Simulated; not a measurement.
# P2S6Tl2, r2SCAN0: a self-consistent calculation at fixed positions

Program: an electronic-structure code (development build), plane waves with its own PAW datasets. The cell is a crystal's, with a point defect. It was generated, and needn't be a real material. It carries a charge of -1 e.

## Input

Lengths are in Å, energies in eV and positions fractional. Keys for the starting density, mixing and convergence are left out.

```yaml
crystal:
  lattice:
    - [-0.004216, 6.783349, 0.002125]
    - [3.892783, -3.39271, 4.421408]
    - [3.904144, 3.387858, -4.435108]
  atoms:
    - { symbol: P, position: [0.523482, 0.321938, 0.299093] }
    - { symbol: S, position: [0.512676, 0.696046, 0.711314] }
    - { symbol: P, position: [0.342737, 0.344233, 0.662649] }
    - { symbol: S, position: [0.64336, 0.67129, 0.333111] }
    - { symbol: Tl, position: [0.005032, 0.737143, 0.728758] }
    - { symbol: Tl, position: [0.005193, 0.255676, 0.242492] }
    - { symbol: S, position: [0.466902, 0.220966, 0.771687] }
    - { symbol: S, position: [0.963703, 0.208881, 0.782315] }
    - { symbol: S, position: [0.543687, 0.761005, 0.212275] }
    - { symbol: S, position: [0.017252, 0.773762, 0.220146] }
kpoints:
  mp_grid: { grid: [2, 2, 2], shift: [0, 0, 0] }
magnetization:
  spin_polarized: false
scf:
  occupations: { method: fermi_dirac, width: 0.059 }
hamiltonian:
  pseudopotentials: { kind: paw }
  xc: r2scan0
total_charge: -1
basis:
  ecutwfc: 500
```

## Result

The hybrid ran on the mesh above. Its free energy and density were then corrected to a 4×3×3 mesh, by adding the change that an r2SCAN run showed between the two meshes.

- Free energy: -29854.8688 eV per cell, -2985.4869 eV per atom (its zero depends on the PAW datasets)
- Valence electrons: 73
- k-points at the start of the run: 8
- Spin: not polarised

Electrons near each atom are the smooth valence density's integral over a sphere (radii in Å: P 1.39, S 1.32, Tl 1.40). The spheres may overlap, only waves up to 11 Å⁻¹ are summed, and the values aren't ionic charges.

| Atom | Electrons |
|---|---|
| P 1 | 4.92 |
| S 2 | 5.57 |
| P 3 | 5.78 |
| S 4 | 6.68 |
| Tl 5 | 11.16 |
| Tl 6 | 11.17 |
| S 7 | 5.60 |
| S 8 | 5.45 |
| S 9 | 6.04 |
| S 10 | 5.43 |

Long-wave Fourier components of the smooth valence density, as the integral over the cell of the density times exp(-iG·r), in electrons:

| h k l | d, Å | Re | Im |
|---|---|---|---|
| 0 0 1 | 5.863 | -3.83 | 0.18 |
| 0 1 0 | 5.843 | -5.67 | 2.11 |
| 1 0 0 | 5.387 | 7.91 | 1.65 |
| 1 -1 1 | 5.384 | 9.14 | -0.04 |
| 1 -1 0 | 5.121 | 10.8 | 1.42 |
| 1 0 1 | 5.114 | 9.86 | -0.92 |
| 0 1 -1 | 4.429 | 7.25 | -2.48 |
| 0 1 1 | 3.898 | -1.53 | -1.10 |
| 2 -1 1 | 3.392 | 12.6 | -0.05 |
| 1 0 -1 | 3.355 | -1.65 | 0.27 |
| 1 -1 2 | 3.351 | -3.45 | -0.58 |
| 1 -2 1 | 3.345 | -2.81 | 0.98 |
| 1 1 0 | 3.345 | -0.71 | -1.80 |
| 1 -1 -1 | 3.163 | -13.0 | 2.88 |

This state isn't known to be the ground state.
